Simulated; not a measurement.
# Cs2Ho2Cd2Te6, r2SCAN: a self-consistent calculation at fixed positions

Program: an electronic-structure code (development build), plane waves with its own PAW datasets. The cell matches entry 4304173 of the Crystallography Open Database, at 0.964 times its volume per atom.

## Input

Lengths are in Å, energies in eV and positions fractional. Keys for the starting density, mixing and convergence are left out.

```yaml
crystal:
  lattice:
    - [2.2090698, 8.29852008, 0.0]
    - [2.2090698, -8.29852008, 0.0]
    - [0.0, 0.0, -11.58394775]
  atoms:
    - { symbol: Cs, position: [0.24779, 0.75221, 0.75] }
    - { symbol: Cs, position: [0.75221, 0.24779, 0.25] }
    - { symbol: Ho, position: [0.5, 0.5, 0.5] }
    - { symbol: Ho, position: [0.5, 0.5, 0.0] }
    - { symbol: Cd, position: [0.04068, 0.95932, 0.25] }
    - { symbol: Cd, position: [0.95932, 0.04068, 0.75] }
    - { symbol: Te, position: [0.12335, 0.87665, 0.45478] }
    - { symbol: Te, position: [0.87665, 0.12335, 0.95478] }
    - { symbol: Te, position: [0.87665, 0.12335, 0.54522] }
    - { symbol: Te, position: [0.12335, 0.87665, 0.04522] }
    - { symbol: Te, position: [0.43613, 0.56387, 0.25] }
    - { symbol: Te, position: [0.56387, 0.43613, 0.75] }
kpoints:
  mp_grid: { grid: [4, 4, 2], shift: [0.0, 0.0, 0.0] }
magnetization:
  spin_polarized: false
scf:
  occupations: { method: fermi_dirac, width: 0.0169 }
  lower_state_search: standard
hamiltonian:
  pseudopotentials: { kind: paw }
  xc: r2scan
basis:
  ecutwfc: 500
```

## Result

- Free energy: -92547.3650 eV per cell, -7712.2804 eV per atom (its zero depends on the PAW datasets)
- Energy extrapolated to zero smearing: -92547.3303 eV per cell
- Valence electrons: 196
- k-points at the start of the run: 14
- Spin: not polarised

Electrons near each atom are the smooth valence density's integral over a sphere (radii in Å: Cs 1.40, Ho 1.40, Cd 1.40, Te 1.40). The spheres may overlap, only waves up to 11 Å⁻¹ are summed, and the values aren't ionic charges.

| Atom | Electrons |
|---|---|
| Cs 1 | 6.69 |
| Cs 2 | 6.69 |
| Ho 3 | 18.85 |
| Ho 4 | 18.85 |
| Cd 5 | 18.82 |
| Cd 6 | 18.82 |
| Te 7 | 14.22 |
| Te 8 | 14.22 |
| Te 9 | 14.22 |
| Te 10 | 14.22 |
| Te 11 | 14.25 |
| Te 12 | 14.25 |

Long-wave Fourier components of the smooth valence density, as its integral over the cell times exp(-iG·r), in electrons:

| h k l | d, Å | Re | Im |
|---|---|---|---|
| 1 -1 0 | 8.299 | 78.3 | 0.00 |
| 1 -1 1 | 6.746 | -13.0 | 0.00 |
| 1 -1 -1 | 6.746 | 13.0 | 0.00 |
| 0 0 2 | 5.792 | 7.03 | 0.00 |
| 1 -1 2 | 4.750 | -0.89 | 0.00 |
| 1 -1 -2 | 4.750 | -0.89 | 0.00 |
| 0 1 0 | 4.269 | 11.0 | 0.00 |
| 1 0 0 | 4.269 | 11.0 | 0.00 |
| 2 -2 0 | 4.149 | 10.1 | 0.00 |
| 0 1 1 | 4.006 | 16.9 | 0.00 |
| 0 1 -1 | 4.006 | -16.9 | 0.00 |
| 1 0 1 | 4.006 | -16.9 | 0.00 |
| 1 0 -1 | 4.006 | 16.9 | 0.00 |
| 2 -2 1 | 3.906 | -4.56 | 0.00 |

This state isn't known to be the ground state.
